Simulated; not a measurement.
# Ba2Zn2S2O2, a composed functional: a self-consistent calculation at fixed positions

Program: an electronic-structure code (development build), plane waves with its own PAW datasets. The cell matches entry 4310117 of the Crystallography Open Database, at 0.993 times its volume per atom.

## Input

Lengths are in Å, energies in eV and positions fractional. Keys for the starting density, mixing and convergence are left out.

```yaml
crystal:
  lattice:
    - [3.953108, 0.0, 0.0]
    - [1.976554, -6.412787, 0.0]
    - [0.0, 0.0, -6.103924]
  atoms:
    - { symbol: Ba, position: [0.39205, 0.2159, 0.75] }
    - { symbol: Ba, position: [0.60795, 0.7841, 0.25] }
    - { symbol: Zn, position: [0.09778, 0.80444, 0.75] }
    - { symbol: Zn, position: [0.90222, 0.19556, 0.25] }
    - { symbol: S, position: [0.69394, 0.61212, 0.75] }
    - { symbol: S, position: [0.30606, 0.38788, 0.25] }
    - { symbol: O, position: [0.0, 0.0, 0.0] }
    - { symbol: O, position: [0.0, 0.0, 0.5] }
kpoints:
  mp_grid: { grid: [3, 2, 2], shift: [0, 0, 0] }
magnetization:
  spin_polarized: false
scf:
  occupations: { method: fermi_dirac, width: 0.0422 }
hamiltonian:
  pseudopotentials: { kind: paw }
  xc:
    exchange: pbe
    correlation: pbe
    exx: { coeff: 0.226, omega: 0.234 }
basis:
  ecutwfc: 420
```

## Result

The hybrid ran on the mesh above. Its free energy and density were then corrected to a 5×3×3 mesh, by adding the change that a PBE run showed between the two meshes.

- Free energy: -21495.2291 eV per cell, -2686.9036 eV per atom (its zero depends on the PAW datasets)
- Valence electrons: 68
- k-points at the start of the run: 8
- Spin: not polarised

Electrons near each atom are the smooth valence density's integral over a sphere (radii in Å: Ba 1.40, Zn 1.40, S 1.32, O 0.95). The spheres may overlap, only waves up to 11 Å⁻¹ are summed, and the values aren't ionic charges.

| Atom | Electrons |
|---|---|
| Ba 1 | 7.38 |
| Ba 2 | 7.38 |
| Zn 3 | 11.70 |
| Zn 4 | 11.70 |
| S 5 | 5.44 |
| S 6 | 5.44 |
| O 7 | 5.69 |
| O 8 | 5.69 |

Long-wave Fourier components of the smooth valence density, as its integral over the cell times exp(-iG·r), in electrons:

| h k l | d, Å | Re | Im |
|---|---|---|---|
| 0 1 0 | 6.413 | 14.2 | 0.00 |
| 0 1 1 | 4.421 | -12.9 | 0.00 |
| 0 1 -1 | 4.421 | 12.9 | 0.00 |
| 1 0 0 | 3.778 | 15.4 | 0.00 |
| 1 1 0 | 3.778 | 15.4 | 0.00 |
| 1 0 1 | 3.212 | 9.21 | 0.00 |
| 1 0 -1 | 3.212 | -9.21 | 0.00 |
| 1 1 1 | 3.212 | -9.21 | 0.00 |
| 1 1 -1 | 3.212 | 9.21 | 0.00 |
| 0 2 0 | 3.206 | -10.0 | 0.00 |
| 0 0 2 | 3.052 | -20.2 | 0.00 |
| 1 2 0 | 2.902 | 11.9 | 0.00 |
| 1 -1 0 | 2.902 | 11.9 | 0.00 |
| 0 2 1 | 2.839 | -2.90 | 0.00 |

This state isn't known to be the ground state.
